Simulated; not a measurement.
# GdPd3B, a composed functional: a self-consistent calculation at fixed positions

Program: an electronic-structure code (development build), plane waves with its own PAW datasets. The cell is a known structure type with other elements put in, at an estimated volume. It was generated, and needn't be a real material.

## Input

Lengths are in Å, energies in eV and positions fractional. Keys for the starting density, mixing and convergence are left out.

```yaml
crystal:
  lattice:
    - [4.190606, 0.0, 0.0]
    - [0.0, 4.190606, 0.0]
    - [0.0, 0.0, 4.190606]
  atoms:
    - { symbol: Gd, position: [0.0, 0.0, 0.0], spin: 7.0 }
    - { symbol: Pd, position: [0.0, 0.5, 0.5], spin: -1.0 }
    - { symbol: Pd, position: [0.5, 0.0, 0.5], spin: 1.0 }
    - { symbol: Pd, position: [0.5, 0.5, 0.0], spin: 1.0 }
    - { symbol: B, position: [0.5, 0.5, 0.5] }
kpoints:
  mp_grid: { grid: [3, 3, 3], shift: [0, 0, 0] }
magnetization:
  spin_polarized: true
scf:
  occupations: { method: fermi_dirac, width: 0.0152 }
hamiltonian:
  pseudopotentials: { kind: paw }
  xc:
    exchange: pbe
    correlation: pbe
    exx: { coeff: 0.342, omega: 0.247 }
basis:
  ecutwfc: 420
```

## Result

- Free energy: -30424.0759 eV per cell, -6084.8152 eV per atom (its zero depends on the PAW datasets)
- Energy extrapolated to zero smearing: -30424.0759 eV per cell
- Valence electrons: 75
- Spin: collinear
- Total spin moment of the cell: about 8.0 μB

Electrons near each atom are the smooth valence density's integral over a sphere (radii in Å: Gd 1.40, Pd 1.40, B 1.15). The spheres may overlap, only waves up to 11 Å⁻¹ are summed, and the values aren't ionic charges. The spin moments are the program's own, from other spheres that don't overlap.

| Atom | Electrons | Spin moment, μB |
|---|---|---|
| Gd 1 | 15.68 | 7.10 |
| Pd 2 | 17.71 | 0.09 |
| Pd 3 | 17.71 | 0.12 |
| Pd 4 | 17.71 | 0.12 |
| B 5 | 3.28 | 0.11 |

Long-wave Fourier components of the smooth valence density, as its integral over the cell times exp(-iG·r), in electrons:

| h k l | d, Å | Re | Im |
|---|---|---|---|
| 0 0 1 | 4.191 | -3.23 | 0.00 |
| 0 1 0 | 4.191 | -3.23 | 0.00 |
| 1 0 0 | 4.191 | -3.22 | 0.00 |
| 0 1 1 | 2.963 | -0.06 | 0.00 |
| 0 1 -1 | 2.963 | -0.10 | 0.00 |
| 1 0 1 | 2.963 | -0.07 | 0.00 |
| 1 0 -1 | 2.963 | -0.07 | 0.00 |
| 1 1 0 | 2.963 | -0.07 | 0.00 |
| 1 -1 0 | 2.963 | -0.07 | 0.00 |
| 1 1 1 | 2.419 | 36.0 | 0.00 |
| 1 1 -1 | 2.419 | 36.0 | 0.00 |
| 1 -1 1 | 2.419 | 36.0 | 0.00 |
| 1 -1 -1 | 2.419 | 36.0 | 0.00 |
| 0 0 2 | 2.095 | 31.2 | 0.00 |

This state isn't known to be the ground state.
